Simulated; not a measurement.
# TaFeN2, a composed functional: a self-consistent calculation at fixed positions

Program: an electronic-structure code (development build), plane waves with its own PAW datasets. The cell is a known structure type with other elements put in, at an estimated volume. It was generated, and needn't be a real material.

## Input

Lengths are in Å, energies in eV and positions fractional. Keys for the starting density, mixing and convergence are left out.

```yaml
crystal:
  lattice:
    - [3.079234, 0.0, 0.0]
    - [-1.539617, 2.666699, 0.0]
    - [0.0, -1.777796, 5.707453]
  atoms:
    - { symbol: Ta, position: [0.5, 0.0, 0.5] }
    - { symbol: Fe, position: [0.0, 0.0, 0.0], spin: 4.0 }
    - { symbol: "N", position: [0.119, 0.238, 0.357] }
    - { symbol: "N", position: [0.881, 0.762, 0.643] }
kpoints:
  mp_grid: { grid: [7, 7, 3], shift: [0, 0, 0] }
magnetization:
  spin_polarized: true
scf:
  occupations: { method: cold, width: 0.2221 }
hamiltonian:
  pseudopotentials: { kind: paw }
  xc:
    exchange: pbe
    correlation: pbe
    exx: { coeff: 0.39, omega: 0.289 }
basis:
  ecutwfc: 420
```

## Result

- Free energy: -15180.6073 eV per cell, -3795.1518 eV per atom (its zero depends on the PAW datasets)
- Energy extrapolated to zero smearing: -15180.6083 eV per cell
- Valence electrons: 39
- k-points at the start of the run: 44
- Spin: collinear
- Total spin moment of the cell: about 3.0 μB

Electrons near each atom are the smooth valence density's integral over a sphere (radii in Å: Ta 1.40, Fe 1.40, N 1.02). The spheres may overlap, only waves up to 11 Å⁻¹ are summed, and the values aren't ionic charges. The spin moments are the program's own, from other spheres that don't overlap.

| Atom | Electrons | Spin moment, μB |
|---|---|---|
| Ta 1 | 12.50 | -0.03 |
| Fe 2 | 15.30 | 3.17 |
| N 3 | 5.41 | -0.01 |
| N 4 | 5.41 | -0.01 |

Long-wave Fourier components of the smooth valence density, as its integral over the cell times exp(-iG·r), in electrons:

| h k l | d, Å | Re | Im |
|---|---|---|---|
| 0 0 1 | 5.707 | -1.77 | 0.00 |
| 0 0 2 | 2.854 | 15.7 | 0.00 |
| 0 1 -1 | 2.635 | 9.63 | 0.00 |
| 1 0 0 | 2.635 | 9.59 | 0.00 |
| 1 -1 0 | 2.635 | 9.59 | 0.00 |
| 0 1 0 | 2.546 | 15.9 | 0.00 |
| 1 0 -1 | 2.546 | 15.9 | 0.00 |
| 1 -1 1 | 2.546 | 15.9 | 0.00 |
| 0 1 -2 | 2.263 | 8.55 | 0.00 |
| 1 0 1 | 2.263 | 8.51 | 0.00 |
| 1 -1 -1 | 2.263 | 8.51 | 0.00 |
| 0 1 1 | 2.104 | 1.10 | 0.00 |
| 1 0 -2 | 2.104 | 1.08 | 0.00 |
| 1 -1 2 | 2.104 | 1.08 | 0.00 |

This state isn't known to be the ground state.
